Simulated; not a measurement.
# Cs2FeCl6K, r2SCAN0: a self-consistent calculation at fixed positions

Program: an electronic-structure code (development build), plane waves with its own PAW datasets. The cell is a known structure type with other elements put in, then strained and with its atoms displaced. It was generated, and needn't be a real material.

## Input

Lengths are in Å, energies in eV and positions fractional. Keys for the starting density, mixing and convergence are left out.

```yaml
crystal:
  lattice:
    - [0.349558, 5.519673, 5.028327]
    - [5.406202, 0.188557, 5.189328]
    - [5.578616, 5.853087, 0.016143]
  atoms:
    - { symbol: Cs, position: [0.753375, 0.744755, 0.767263] }
    - { symbol: Cs, position: [0.232176, 0.235358, 0.263013] }
    - { symbol: Fe, position: [0.001814, 0.002737, 0.992861] }
    - { symbol: Cl, position: [0.795294, 0.752272, 0.210563] }
    - { symbol: Cl, position: [0.220764, 0.242144, 0.771489] }
    - { symbol: Cl, position: [0.220758, 0.772856, 0.760494] }
    - { symbol: Cl, position: [0.770997, 0.237204, 0.233523] }
    - { symbol: Cl, position: [0.795961, 0.229927, 0.73978] }
    - { symbol: Cl, position: [0.253739, 0.752925, 0.227784] }
    - { symbol: K, position: [0.485054, 0.515535, 0.492738] }
kpoints:
  mp_grid: { grid: [2, 2, 2], shift: [0, 0, 0] }
magnetization:
  spin_polarized: false
scf:
  occupations: { method: fermi_dirac }
hamiltonian:
  pseudopotentials: { kind: paw }
  xc: r2scan0
basis:
  ecutwfc: 500
```

## Result

The hybrid ran on the mesh above. Its free energy and density were then corrected to a 3×3×3 mesh, by adding the change that an r2SCAN run showed between the two meshes.

- Free energy: -23912.7848 eV per cell, -2391.2785 eV per atom (its zero depends on the PAW datasets)
- Valence electrons: 85
- k-points at the start of the run: 8
- Spin: not polarised

Electrons near each atom are the smooth valence density's integral over a sphere (radii in Å: Cs 1.40, Fe 1.40, Cl 1.28, K 1.40). The spheres may overlap, only waves up to 11 Å⁻¹ are summed, and the values aren't ionic charges.

| Atom | Electrons |
|---|---|
| Cs 1 | 6.67 |
| Cs 2 | 6.67 |
| Fe 3 | 15.04 |
| Cl 4 | 6.22 |
| Cl 5 | 6.22 |
| Cl 6 | 6.22 |
| Cl 7 | 6.20 |
| Cl 8 | 6.20 |
| Cl 9 | 6.21 |
| K 10 | 7.93 |

Long-wave Fourier components of the smooth valence density, as its integral over the cell times exp(-iG·r), in electrons:

| h k l | d, Å | Re | Im |
|---|---|---|---|
| 1 1 1 | 6.348 | 7.99 | -0.09 |
| 0 0 1 | 6.312 | 10.8 | 0.47 |
| 0 1 0 | 6.082 | 9.86 | 0.52 |
| 1 0 0 | 5.831 | 13.8 | -1.16 |
| 1 0 1 | 5.571 | 20.4 | 3.32 |
| 0 1 1 | 5.297 | 20.2 | 3.16 |
| 1 1 0 | 5.097 | 20.8 | -2.53 |
| 1 1 2 | 4.038 | 18.4 | 0.04 |
| 0 1 -1 | 3.817 | 18.1 | 0.06 |
| 1 2 1 | 3.741 | 17.9 | 0.58 |
| 2 1 1 | 3.706 | 18.2 | 3.31 |
| 1 -1 0 | 3.667 | 17.9 | 1.81 |
| 1 0 -1 | 3.609 | 18.1 | -0.71 |
| 1 0 2 | 3.425 | 5.30 | 0.02 |

This state isn't known to be the ground state.
